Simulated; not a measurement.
# I2Ag2, PBE: a self-consistent calculation at fixed positions

Program: an electronic-structure code (development build), plane waves with its own PAW datasets. The cell is strained, with displaced atoms. It was generated, and needn't be a real material.

## Input

Lengths are in Å, energies in eV and positions fractional. Keys for the starting density, mixing and convergence are left out.

```yaml
crystal:
  lattice:
    - [-3.172135, 6.340566, 3.053249]
    - [3.007869, -0.012839, 2.91466]
    - [2.976652, 3.063352, 0.018378]
  atoms:
    - { symbol: I, position: [0.282716, 0.779737, 0.463965] }
    - { symbol: I, position: [0.788881, 0.319168, 0.495408] }
    - { symbol: Ag, position: [0.002978, 0.043227, 0.947564] }
    - { symbol: Ag, position: [0.507285, 0.549314, 0.009692] }
kpoints:
  mp_grid: { grid: [3, 5, 5], shift: [0.5, 0.0, 0.5] }
magnetization:
  spin_polarized: false
scf:
  occupations: { method: fermi_dirac }
  lower_state_search: "off"
hamiltonian:
  pseudopotentials: { kind: paw }
  xc: pbe
basis:
  ecutwfc: 420
```

## Result

- Free energy: -30207.4603 eV per cell, -7551.8651 eV per atom (its zero depends on the PAW datasets)
- Energy extrapolated to zero smearing: -30207.4598 eV per cell
- Valence electrons: 72
- k-points at the start of the run: 38
- Spin: not polarised

Electrons near each atom are the smooth valence density's integral over a sphere (radii in Å: I 1.40, Ag 1.40). The spheres may overlap, only waves up to 11 Å⁻¹ are summed, and the values aren't ionic charges.

| Atom | Electrons |
|---|---|
| I 1 | 15.11 |
| I 2 | 15.12 |
| Ag 3 | 17.96 |
| Ag 4 | 17.92 |

Long-wave Fourier components of the smooth valence density, as its integral over the cell times exp(-iG·r), in electrons:

| h k l | d, Å | Re | Im |
|---|---|---|---|
| 1 0 0 | 7.185 | 0.59 | 0.34 |
| 1 0 1 | 3.669 | -3.37 | 6.16 |
| 0 1 1 | 3.613 | 6.00 | 5.02 |
| 2 0 0 | 3.593 | 7.31 | 8.31 |
| 0 1 0 | 3.542 | -2.55 | 1.39 |
| 1 -1 0 | 3.483 | 4.35 | 5.18 |
| 1 1 1 | 3.468 | 6.36 | 3.67 |
| 0 0 1 | 3.441 | 4.61 | 0.77 |
| 2 0 1 | 3.118 | 44.8 | -4.74 |
| 1 -1 -1 | 3.031 | 44.7 | 2.28 |
| 1 1 0 | 2.939 | 40.5 | -17.9 |
| 2 -1 0 | 2.842 | 1.58 | -0.04 |
| 2 1 1 | 2.790 | -2.69 | 8.51 |
| 1 0 -1 | 2.739 | 0.68 | -4.73 |

This state isn't known to be the ground state.
